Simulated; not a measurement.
# PdCoF6, r2SCAN +U: a self-consistent calculation at fixed positions

Program: an electronic-structure code (development build), plane waves with its own PAW datasets. The cell is a known structure type with other elements put in, then strained and with its atoms displaced. It was generated, and needn't be a real material.

## Input

Lengths are in Å, energies in eV and positions fractional. Keys for the starting density, mixing and convergence are left out.

```yaml
crystal:
  lattice:
    - [4.906668, 0.082063, 0.004835]
    - [-2.382266, 4.209894, -0.046317]
    - [-0.042928, -2.880616, 4.563476]
  atoms:
    - { symbol: Pd, position: [0.946173, 0.992525, 0.98212], spin: 1.0 }
    - { symbol: Co, position: [0.526144, 0.987846, 0.482391], spin: -3.0 }
    - { symbol: F, position: [0.228175, 0.866056, 0.748676] }
    - { symbol: F, position: [0.887613, 0.135162, 0.745883] }
    - { symbol: F, position: [0.701452, 0.529472, 0.771539] }
    - { symbol: F, position: [0.844906, 0.162086, 0.305977] }
    - { symbol: F, position: [0.083193, 0.866858, 0.273176] }
    - { symbol: F, position: [0.346315, 0.454721, 0.25228] }
kpoints:
  mp_grid: { grid: [5, 5, 4], shift: [0.0, 0.5, 0.0] }
magnetization:
  spin_polarized: true
scf:
  occupations: { method: fermi_dirac }
hamiltonian:
  pseudopotentials: { kind: paw }
  xc: r2scan
  hubbard:
    projectors: all-electron-ortho-atomic
    sites:
      - { species: Co, l: d, u_eff: 2.3 }
      - { species: Pd, l: d, u_eff: 2.78 }
basis:
  ecutwfc: 500
```

## Result

- Free energy: -16966.6049 eV per cell, -2120.8256 eV per atom (its zero depends on the PAW datasets)
- Energy extrapolated to zero smearing: -16966.6043 eV per cell
- Valence electrons: 77
- k-points at the start of the run: 51
- Spin: collinear
- Total spin moment of the cell: about -3.0 μB

Electrons near each atom are the smooth valence density's integral over a sphere (radii in Å: Pd 1.40, Co 1.39, F 0.96). The spheres may overlap, only waves up to 11 Å⁻¹ are summed, and the values aren't ionic charges. The spin moments are the program's own, from other spheres that don't overlap.

| Atom | Electrons | Spin moment, μB |
|---|---|---|
| Pd 1 | 19.16 | -0.02 |
| Co 2 | 16.76 | -2.54 |
| F 3 | 6.71 | -0.01 |
| F 4 | 6.85 | -0.04 |
| F 5 | 6.97 | -0.01 |
| F 6 | 6.88 | -0.04 |
| F 7 | 6.68 | -0.03 |
| F 8 | 6.78 | -0.04 |

Long-wave Fourier components of the smooth valence density, as its integral over the cell times exp(-iG·r), in electrons:

| h k l | d, Å | Re | Im |
|---|---|---|---|
| 0 0 1 | 4.534 | -2.65 | 0.35 |
| 1 0 0 | 4.099 | 8.05 | 7.36 |
| 0 1 -1 | 4.079 | 0.32 | -0.03 |
| 1 -1 0 | 3.988 | 1.99 | 6.54 |
| 1 0 -1 | 3.655 | 29.9 | 0.08 |
| 1 -1 1 | 3.585 | 32.6 | -3.20 |
| 0 1 0 | 3.570 | 29.2 | 0.42 |
| 0 1 -2 | 2.682 | 18.0 | -4.34 |
| 1 0 1 | 2.659 | 13.1 | 2.37 |
| 1 -1 -1 | 2.624 | 15.8 | 0.06 |
| 1 1 -1 | 2.489 | 3.71 | 0.81 |
| 2 -1 0 | 2.452 | 8.20 | 2.31 |
| 1 -2 1 | 2.418 | 9.54 | 2.14 |
| 1 0 -2 | 2.309 | -4.15 | 3.29 |

This state isn't known to be the ground state.
